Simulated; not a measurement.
# Tb2O4, r2SCAN: a self-consistent calculation at fixed positions

Program: an electronic-structure code (development build), plane waves with its own PAW datasets. The cell is a known structure type with other elements put in, at an estimated volume. It was generated, and needn't be a real material.

## Input

Lengths are in Å, energies in eV and positions fractional. Keys for the starting density, mixing and convergence are left out.

```yaml
crystal:
  lattice:
    - [2.55962517, 2.55962517, 0.0]
    - [-2.55962517, 2.55962517, 0.0]
    - [0.0, 0.0, 5.11925033]
  atoms:
    - { symbol: Tb, position: [0.0, 0.0, 0.0], spin: 7.0 }
    - { symbol: Tb, position: [0.5, 0.5, 0.5], spin: -7.0 }
    - { symbol: O, position: [0.5, 0.0, 0.25] }
    - { symbol: O, position: [0.0, 0.5, 0.75] }
    - { symbol: O, position: [0.5, 0.0, 0.75] }
    - { symbol: O, position: [0.0, 0.5, 0.25] }
kpoints:
  mp_grid: { grid: [5, 5, 4], shift: [0.0, 0.0, 0.0] }
magnetization:
  spin_polarized: true
scf:
  occupations: { method: fermi_dirac, width: 0.0219 }
hamiltonian:
  pseudopotentials: { kind: paw }
  xc: r2scan
basis:
  ecutwfc: 500
```

## Result

- Free energy: -22197.7245 eV per cell, -3699.6207 eV per atom (its zero depends on the PAW datasets)
- Energy extrapolated to zero smearing: -22197.7245 eV per cell
- Valence electrons: 62
- k-points at the start of the run: 18
- Spin: collinear
- Total spin moment of the cell: about 0.0 μB

Electrons near each atom are the smooth valence density's integral over a sphere (radii in Å: Tb 1.40, O 0.95). The spheres may overlap, only waves up to 11 Å⁻¹ are summed, and the values aren't ionic charges. The spin moments are the program's own, from other spheres that don't overlap.

| Atom | Electrons | Spin moment, μB |
|---|---|---|
| Tb 1 | 17.03 | 6.42 |
| Tb 2 | 17.03 | -6.42 |
| O 3 | 5.81 | 0.00 |
| O 4 | 5.81 | 0.00 |
| O 5 | 5.81 | 0.00 |
| O 6 | 5.81 | 0.00 |

Long-wave Fourier components of the smooth valence density, as its integral over the cell times exp(-iG·r), in electrons:

| h k l | d, Å | Re | Im |
|---|---|---|---|
| 0 1 1 | 2.956 | 22.5 | 0.00 |
| 0 1 -1 | 2.956 | 22.5 | 0.00 |
| 1 0 1 | 2.956 | 22.5 | 0.00 |
| 1 0 -1 | 2.956 | 22.5 | 0.00 |
| 1 1 0 | 2.560 | 3.55 | 0.00 |
| 1 -1 0 | 2.560 | 3.55 | 0.00 |
| 0 0 2 | 2.560 | 3.54 | 0.00 |
| 0 2 0 | 1.810 | 23.3 | 0.00 |
| 2 0 0 | 1.810 | 23.3 | 0.00 |
| 1 1 2 | 1.810 | 23.3 | 0.00 |
| 1 1 -2 | 1.810 | 23.3 | 0.00 |
| 1 -1 2 | 1.810 | 23.3 | 0.00 |
| 1 -1 -2 | 1.810 | 23.3 | 0.00 |
| 1 2 1 | 1.544 | 9.50 | 0.00 |

This state isn't known to be the ground state. An open f shell has many self-consistent states, and a run often ends in a higher one.
